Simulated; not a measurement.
# NiCl2, PBE: a self-consistent calculation at fixed positions

Program: an electronic-structure code (development build), plane waves with its own PAW datasets. The cell is a known structure type with other elements put in, then strained and with its atoms displaced. It was generated, and needn't be a real material.

## Input

Lengths are in Å, energies in eV and positions fractional. Keys for the starting density, mixing and convergence are left out.

```yaml
crystal:
  lattice:
    - [1.734585, 3.039385, -0.014119]
    - [-1.695164, 3.016625, -0.002989]
    - [-0.018418, -0.016345, 5.732134]
  atoms:
    - { symbol: Ni, position: [0.995544, 0.988732, 0.982177] }
    - { symbol: Cl, position: [0.313966, 0.351655, 0.252479] }
    - { symbol: Cl, position: [0.805633, 0.498204, 0.732243] }
kpoints:
  mp_grid: { grid: [6, 6, 3], shift: [0.5, 0.0, 0.5] }
magnetization:
  spin_polarized: false
scf:
  occupations: { method: fermi_dirac }
  lower_state_search: "off"
hamiltonian:
  pseudopotentials: { kind: paw }
  xc: pbe
basis:
  ecutwfc: 420
```

## Result

- Free energy: -7999.5122 eV per cell, -2666.5041 eV per atom (its zero depends on the PAW datasets)
- Energy extrapolated to zero smearing: -7999.4179 eV per cell
- Valence electrons: 32
- k-points at the start of the run: 54
- Spin: not polarised

Electrons near each atom are the smooth valence density's integral over a sphere (radii in Å: Ni 1.38, Cl 1.28). The spheres may overlap, only waves up to 11 Å⁻¹ are summed, and the values aren't ionic charges.

| Atom | Electrons |
|---|---|
| Ni 1 | 17.37 |
| Cl 2 | 6.14 |
| Cl 3 | 6.25 |

Long-wave Fourier components of the smooth valence density, as its integral over the cell times exp(-iG·r), in electrons:

| h k l | d, Å | Re | Im |
|---|---|---|---|
| 0 0 1 | 5.732 | 15.5 | 1.79 |
| 1 1 0 | 3.028 | 10.6 | 1.04 |
| 1 0 0 | 3.001 | 13.3 | 0.44 |
| 0 1 0 | 2.967 | 7.94 | -1.87 |
| 0 0 2 | 2.866 | 6.46 | 2.35 |
| 1 1 -1 | 2.683 | 7.65 | -0.43 |
| 1 1 1 | 2.671 | 17.8 | 3.44 |
| 1 0 -1 | 2.668 | 17.9 | -3.40 |
| 1 0 1 | 2.650 | 7.24 | 3.63 |
| 0 1 1 | 2.638 | 10.6 | 1.18 |
| 0 1 -1 | 2.632 | 15.2 | 0.60 |
| 1 1 -2 | 2.087 | 12.5 | -1.37 |
| 1 0 -2 | 2.081 | 10.4 | -2.01 |
| 1 1 2 | 2.076 | 11.3 | 3.64 |

This state isn't known to be the ground state.
